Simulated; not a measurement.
# F6Se2, PBE: a self-consistent calculation at fixed positions

Program: an electronic-structure code (development build), plane waves with its own PAW datasets. The cell is disordered. It was generated, and needn't be a real material.

## Input

Lengths are in Å, energies in eV and positions fractional. Keys for the starting density, mixing and convergence are left out.

```yaml
crystal:
  lattice:
    - [5.169559, 1.758811, 0.906229]
    - [-1.05163, 4.941784, 0.532139]
    - [-0.5118, -0.931557, 4.616734]
  atoms:
    - { symbol: F, position: [0.976237, 0.654623, 0.167756] }
    - { symbol: F, position: [0.718827, 0.048209, 0.880683] }
    - { symbol: F, position: [0.400198, 0.850251, 0.934817] }
    - { symbol: F, position: [0.907429, 0.083032, 0.30397] }
    - { symbol: F, position: [0.231772, 0.512268, 0.815762] }
    - { symbol: F, position: [0.084555, 0.152399, 0.904032] }
    - { symbol: Se, position: [0.391701, 0.101252, 0.443045] }
    - { symbol: Se, position: [0.759752, 0.527459, 0.652178] }
kpoints:
  mp_grid: { grid: [4, 4, 4], shift: [0.5, 0.5, 0.5] }
magnetization:
  spin_polarized: false
scf:
  occupations: { method: fermi_dirac }
  lower_state_search: "off"
hamiltonian:
  pseudopotentials: { kind: paw }
  xc: pbe
basis:
  ecutwfc: 420
```

## Result

- Free energy: -15769.4770 eV per cell, -1971.1846 eV per atom (its zero depends on the PAW datasets)
- Energy extrapolated to zero smearing: -15769.3254 eV per cell
- Valence electrons: 74
- k-points at the start of the run: 32
- Spin: not polarised

Electrons near each atom are the smooth valence density's integral over a sphere (radii in Å: F 0.96, Se 1.40). The spheres may overlap, only waves up to 11 Å⁻¹ are summed, and the values aren't ionic charges.

| Atom | Electrons |
|---|---|
| F 1 | 6.42 |
| F 2 | 6.44 |
| F 3 | 6.44 |
| F 4 | 6.43 |
| F 5 | 6.43 |
| F 6 | 6.41 |
| Se 7 | 14.08 |
| Se 8 | 14.03 |

Long-wave Fourier components of the smooth valence density, as its integral over the cell times exp(-iG·r), in electrons:

| h k l | d, Å | Re | Im |
|---|---|---|---|
| 1 0 0 | 5.486 | 1.95 | 2.39 |
| 0 1 0 | 5.024 | 6.70 | -4.99 |
| 0 0 1 | 4.727 | -0.61 | 10.8 |
| 1 1 0 | 3.978 | -12.2 | -7.57 |
| 1 0 1 | 3.590 | 4.76 | -9.25 |
| 1 0 -1 | 3.572 | 12.4 | 0.91 |
| 0 1 -1 | 3.564 | 3.12 | 20.7 |
| 1 -1 0 | 3.482 | -5.63 | -7.68 |
| 0 1 1 | 3.333 | 1.13 | -4.57 |
| 1 1 -1 | 3.120 | -0.23 | 4.70 |
| 1 1 1 | 2.972 | 16.8 | 5.21 |
| 1 -1 1 | 2.872 | -7.57 | 19.8 |
| 2 0 0 | 2.743 | -6.50 | 14.5 |
| 1 -1 -1 | 2.739 | 1.46 | 19.8 |

This state isn't known to be the ground state.
